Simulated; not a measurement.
# Sr2F8Cu2, a composed functional: a self-consistent calculation at fixed positions

Program: an electronic-structure code (development build), plane waves with its own PAW datasets. The cell is a slab in vacuum. It was generated, and needn't be a real material.

## Input

Lengths are in Å, energies in eV and positions fractional. Keys for the starting density, mixing and convergence are left out.

```yaml
crystal:
  lattice:
    - [5.864864, 0.0, 0.0]
    - [3.117832, 6.195325, 0.0]
    - [0.0, 0.0, 12.273169]
  atoms:
    - { symbol: Sr, position: [0.091518, 0.880442, 0.379208] }
    - { symbol: Sr, position: [0.641756, 0.697144, 0.183678] }
    - { symbol: F, position: [0.185268, 0.966629, 0.1982] }
    - { symbol: F, position: [0.454328, 0.746596, 0.006369] }
    - { symbol: F, position: [0.958149, 0.826279, 0.082943] }
    - { symbol: F, position: [0.655524, 0.022899, 0.272574] }
    - { symbol: F, position: [0.481684, 0.413911, 0.18235] }
    - { symbol: F, position: [0.540922, 0.588581, 0.354448] }
    - { symbol: F, position: [0.076549, 0.508553, 0.288864] }
    - { symbol: F, position: [0.980304, 0.36541, 0.112602] }
    - { symbol: Cu, position: [0.967385, 0.087364, 0.094152] }
    - { symbol: Cu, position: [0.379884, 0.28993, 0.267487] }
kpoints:
  mp_grid: { grid: [4, 3, 1], shift: [0.0, 0.5, 0.0] }
magnetization:
  spin_polarized: false
scf:
  occupations: { method: fermi_dirac }
  lower_state_search: "off"
hamiltonian:
  pseudopotentials: { kind: paw }
  xc: { exchange: r2scan, correlation: pbe }
basis:
  ecutwfc: 500
```

## Result

- Free energy: -26852.6165 eV per cell, -2237.7180 eV per atom (its zero depends on the PAW datasets)
- Energy extrapolated to zero smearing: -26852.4606 eV per cell
- Valence electrons: 114
- k-points at the start of the run: 7
- Spin: not polarised

Electrons near each atom are the smooth valence density's integral over a sphere (radii in Å: Sr 1.40, F 0.96, Cu 1.40). The spheres may overlap, only waves up to 11 Å⁻¹ are summed, and the values aren't ionic charges.

| Atom | Electrons |
|---|---|
| Sr 1 | 7.90 |
| Sr 2 | 8.06 |
| F 3 | 6.82 |
| F 4 | 6.65 |
| F 5 | 6.70 |
| F 6 | 6.77 |
| F 7 | 6.86 |
| F 8 | 6.73 |
| F 9 | 6.77 |
| F 10 | 6.71 |
| Cu 11 | 19.03 |
| Cu 12 | 20.07 |

Long-wave Fourier components of the smooth valence density, as the integral over the cell of the density times exp(-iG·r), in electrons:

| h k l | d, Å | Re | Im |
|---|---|---|---|
| 0 0 1 | 12.273 | 27.5 | -84.0 |
| 0 1 0 | 6.195 | 6.58 | -4.46 |
| 0 0 2 | 6.137 | -28.2 | -20.8 |
| 0 1 1 | 5.531 | -0.31 | -1.63 |
| 0 1 -1 | 5.531 | 22.1 | -0.79 |
| 1 1 0 | 5.361 | 15.7 | 1.89 |
| 1 0 0 | 5.239 | 3.67 | -8.46 |
| 1 1 1 | 4.913 | 20.3 | -17.2 |
| 1 1 -1 | 4.913 | 0.14 | -9.11 |
| 1 0 1 | 4.818 | 5.94 | 8.15 |
| 1 0 -1 | 4.818 | 22.7 | 3.27 |
| 0 1 2 | 4.360 | 2.40 | 5.60 |
| 0 1 -2 | 4.360 | 19.5 | 29.8 |
| 0 0 3 | 4.091 | 4.73 | -2.32 |

This state isn't known to be the ground state.
